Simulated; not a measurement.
# Pb2Pd2O4, a composed functional: a self-consistent calculation at fixed positions

Program: an electronic-structure code (development build), plane waves with its own PAW datasets. The cell is strained, with displaced atoms. It was generated, and needn't be a real material.

## Input

Lengths are in Å, energies in eV and positions fractional. Keys for the starting density, mixing and convergence are left out.

```yaml
crystal:
  lattice:
    - [-0.013474, -0.032892, 4.609746]
    - [4.640814, -2.764716, 2.310477]
    - [4.655118, 2.766153, -2.33783]
  atoms:
    - { symbol: Pb, position: [0.053557, 0.692077, 0.289147] }
    - { symbol: Pb, position: [0.012028, 0.240775, 0.751862] }
    - { symbol: Pd, position: [0.52197, 0.014533, 0.571226] }
    - { symbol: Pd, position: [0.568863, 0.444814, 0.045859] }
    - { symbol: O, position: [0.989569, 0.374737, 0.344139] }
    - { symbol: O, position: [0.533528, 0.113103, 0.169355] }
    - { symbol: O, position: [0.945878, 0.675755, 0.611853] }
    - { symbol: O, position: [0.485915, 0.849768, 0.850537] }
kpoints:
  mp_grid: { grid: [5, 4, 4], shift: [0.5, 0.0, 0.0] }
magnetization:
  spin_polarized: false
scf:
  occupations: { method: gaussian, width: 0.0226 }
  lower_state_search: "off"
hamiltonian:
  pseudopotentials: { kind: paw }
  xc: { exchange: r2scan, correlation: pbesol }
basis:
  ecutwfc: 500
```

## Result

- Free energy: -40132.2937 eV per cell, -5016.5367 eV per atom (its zero depends on the PAW datasets)
- Energy extrapolated to zero smearing: -40132.2937 eV per cell
- Valence electrons: 88
- k-points at the start of the run: 42
- Spin: not polarised

Electrons near each atom are the smooth valence density's integral over a sphere (radii in Å: Pb 1.40, Pd 1.40, O 0.95). The spheres may overlap, only waves up to 11 Å⁻¹ are summed, and the values aren't ionic charges.

| Atom | Electrons |
|---|---|
| Pb 1 | 12.26 |
| Pb 2 | 12.07 |
| Pd 3 | 17.77 |
| Pd 4 | 17.64 |
| O 5 | 5.94 |
| O 6 | 5.67 |
| O 7 | 5.69 |
| O 8 | 5.82 |

Long-wave Fourier components of the smooth valence density, as the integral over the cell of the density times exp(-iG·r), in electrons:

| h k l | d, Å | Re | Im |
|---|---|---|---|
| 0 0 1 | 4.732 | -2.86 | 1.16 |
| 0 1 0 | 4.731 | -1.24 | -5.16 |
| 0 1 1 | 4.648 | -11.7 | 8.19 |
| 1 0 -1 | 4.139 | -12.6 | 5.80 |
| 1 1 0 | 4.120 | -12.8 | 1.40 |
| 1 1 -1 | 3.557 | 8.30 | 1.07 |
| 1 0 0 | 3.508 | -7.93 | 6.23 |
| 1 0 -2 | 2.831 | -32.7 | -9.53 |
| 1 2 0 | 2.818 | -34.2 | -1.75 |
| 1 -1 -1 | 2.806 | 30.9 | -5.37 |
| 1 1 1 | 2.794 | 35.1 | -12.6 |
| 0 1 -1 | 2.749 | -15.1 | -15.6 |
| 0 1 2 | 2.700 | -6.35 | -5.47 |
| 0 2 1 | 2.699 | -0.94 | 7.12 |

This state isn't known to be the ground state.
